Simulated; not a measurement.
# Au8Ba2S6, a composed functional: a self-consistent calculation at fixed positions

Program: an electronic-structure code (development build), plane waves with its own PAW datasets. The cell is a known structure type with other elements put in, then strained and with its atoms displaced. It was generated, and needn't be a real material.

## Input

Lengths are in Å, energies in eV and positions fractional. Keys for the starting density, mixing and convergence are left out.

```yaml
crystal:
  lattice:
    - [4.257224, -0.036874, -0.002627]
    - [2.191593, -7.126153, 0.037669]
    - [0.006715, 0.058337, -10.965574]
  atoms:
    - { symbol: Au, position: [0.090467, 0.775354, 0.470315] }
    - { symbol: Au, position: [0.857336, 0.218067, 0.982699] }
    - { symbol: Au, position: [0.834469, 0.245959, 0.540378] }
    - { symbol: Au, position: [0.094632, 0.785832, 0.026247] }
    - { symbol: Ba, position: [0.240399, 0.520769, 0.749284] }
    - { symbol: Ba, position: [0.787933, 0.461327, 0.227365] }
    - { symbol: S, position: [0.082042, 0.853451, 0.236447] }
    - { symbol: S, position: [0.878378, 0.141806, 0.758645] }
    - { symbol: S, position: [0.628144, 0.71851, 0.535619] }
    - { symbol: S, position: [0.276774, 0.302112, 0.061689] }
    - { symbol: S, position: [0.431324, 0.297855, 0.435221] }
    - { symbol: S, position: [0.684857, 0.706706, 0.933114] }
    - { symbol: Au, position: [0.52627, 0.007249, 0.640382] }
    - { symbol: Au, position: [0.529361, 0.972758, 0.13451] }
    - { symbol: Au, position: [0.47651, 0.00379, 0.368656] }
    - { symbol: Au, position: [0.529734, 0.970021, 0.863568] }
kpoints:
  mp_grid: { grid: [5, 3, 2], shift: [0.0, 0.5, 0.0] }
magnetization:
  spin_polarized: false
scf:
  occupations: { method: fermi_dirac }
  lower_state_search: "off"
hamiltonian:
  pseudopotentials: { kind: paw }
  xc: { exchange: { rpw86: 0.48, pbe: 0.52 }, correlation: pbe }
basis:
  ecutwfc: 420
```

## Result

- Free energy: -122906.5950 eV per cell, -7681.6622 eV per atom (its zero depends on the PAW datasets)
- Energy extrapolated to zero smearing: -122906.5726 eV per cell
- Valence electrons: 208
- k-points at the start of the run: 16
- Spin: not polarised

Electrons near each atom are the smooth valence density's integral over a sphere (radii in Å: Au 1.40, Ba 1.40, S 1.32). The spheres may overlap, only waves up to 11 Å⁻¹ are summed, and the values aren't ionic charges.

| Atom | Electrons |
|---|---|
| Au 1 | 18.06 |
| Au 2 | 18.04 |
| Au 3 | 18.23 |
| Au 4 | 18.13 |
| Ba 5 | 7.34 |
| Ba 6 | 7.40 |
| S 7 | 5.48 |
| S 8 | 5.49 |
| S 9 | 5.68 |
| S 10 | 5.62 |
| S 11 | 5.99 |
| S 12 | 6.04 |
| Au 13 | 18.10 |
| Au 14 | 18.04 |
| Au 15 | 18.04 |
| Au 16 | 18.35 |

Long-wave Fourier components of the smooth valence density, as its integral over the cell times exp(-iG·r), in electrons:

| h k l | d, Å | Re | Im |
|---|---|---|---|
| 0 0 1 | 10.965 | 2.34 | 0.24 |
| 0 1 0 | 7.107 | 64.2 | 4.05 |
| 0 1 -1 | 5.993 | -7.34 | 3.54 |
| 0 1 1 | 5.934 | 12.8 | 4.34 |
| 0 0 2 | 5.482 | 43.1 | -4.22 |
| 0 1 -2 | 4.364 | 9.08 | -0.50 |
| 0 1 2 | 4.318 | -2.67 | 2.24 |
| 1 1 0 | 4.098 | -13.0 | 9.57 |
| 1 0 0 | 4.058 | -17.0 | 14.9 |
| 1 1 -1 | 3.841 | 0.05 | -3.78 |
| 1 1 1 | 3.836 | -3.07 | -1.85 |
| 1 0 1 | 3.811 | -2.97 | -1.46 |
| 1 0 -1 | 3.800 | 14.8 | 4.37 |
| 0 0 3 | 3.655 | -1.25 | -3.75 |

This state isn't known to be the ground state.
